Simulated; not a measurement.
# Cu4Te6Hf2, r2SCAN: a self-consistent calculation at fixed positions

Program: an electronic-structure code (development build), plane waves with its own PAW datasets. The cell matches entry 1540222 of the Crystallography Open Database, at 0.997 times its volume per atom.

## Input

Lengths are in Å, energies in eV and positions fractional. Keys for the starting density, mixing and convergence are left out.

```yaml
crystal:
  lattice:
    - [0.0, 4.049998, 0.0]
    - [10.084035, -2.024999, 0.0]
    - [0.898522, 0.0, -7.152662]
  atoms:
    - { symbol: Cu, position: [0.95292, 0.90584, 0.15249] }
    - { symbol: Cu, position: [0.04708, 0.09416, 0.84751] }
    - { symbol: Te, position: [0.41779, 0.83558, 0.36739] }
    - { symbol: Te, position: [0.58221, 0.16442, 0.63261] }
    - { symbol: Te, position: [0.24833, 0.49666, 0.78522] }
    - { symbol: Te, position: [0.75167, 0.50334, 0.21478] }
    - { symbol: Cu, position: [0.28786, 0.57572, 0.42929] }
    - { symbol: Cu, position: [0.71214, 0.42428, 0.57071] }
    - { symbol: Te, position: [0.91672, 0.83344, 0.82037] }
    - { symbol: Te, position: [0.08328, 0.16656, 0.17963] }
    - { symbol: Hf, position: [0.35375, 0.7075, 0.05456] }
    - { symbol: Hf, position: [0.64625, 0.2925, 0.94544] }
kpoints:
  mp_grid: { grid: [5, 2, 3], shift: [0.5, 0.0, 0.5] }
magnetization:
  spin_polarized: false
scf:
  occupations: { method: fermi_dirac }
  lower_state_search: "off"
hamiltonian:
  pseudopotentials: { kind: paw }
  xc: r2scan
basis:
  ecutwfc: 500
```

## Result

- Free energy: -99966.6872 eV per cell, -8330.5573 eV per atom (its zero depends on the PAW datasets)
- Energy extrapolated to zero smearing: -99966.6835 eV per cell
- Valence electrons: 224
- k-points at the start of the run: 16
- Spin: not polarised

Electrons near each atom are the smooth valence density's integral over a sphere (radii in Å: Cu 1.40, Te 1.40, Hf 1.40). The spheres may overlap, only waves up to 11 Å⁻¹ are summed, and the values aren't ionic charges.

| Atom | Electrons |
|---|---|
| Cu 1 | 18.66 |
| Cu 2 | 18.66 |
| Te 3 | 14.27 |
| Te 4 | 14.27 |
| Te 5 | 14.27 |
| Te 6 | 14.27 |
| Cu 7 | 18.61 |
| Cu 8 | 18.61 |
| Te 9 | 14.27 |
| Te 10 | 14.27 |
| Hf 11 | 23.89 |
| Hf 12 | 23.89 |

Long-wave Fourier components of the smooth valence density, as the integral over the cell of the density times exp(-iG·r), in electrons:

| h k l | d, Å | Re | Im |
|---|---|---|---|
| 0 1 0 | 10.005 | -14.8 | 0.00 |
| 0 0 1 | 7.153 | 32.3 | 0.00 |
| 0 1 1 | 6.196 | 58.8 | 0.00 |
| 0 1 -1 | 5.503 | -10.0 | 0.00 |
| 0 2 0 | 5.003 | -4.56 | 0.00 |
| 0 2 1 | 4.363 | -34.1 | 0.00 |
| 1 0 0 | 3.970 | -1.02 | 0.00 |
| 1 -1 0 | 3.970 | -1.02 | 0.00 |
| 0 2 -1 | 3.879 | -37.2 | 0.00 |
| 0 0 2 | 3.576 | 3.50 | 0.00 |
| 0 1 2 | 3.509 | -26.2 | 0.00 |
| 1 0 1 | 3.508 | 9.97 | 0.00 |
| 1 -1 -1 | 3.508 | 9.97 | 0.00 |
| 1 1 0 | 3.462 | 73.6 | 0.00 |

This state isn't known to be the ground state.
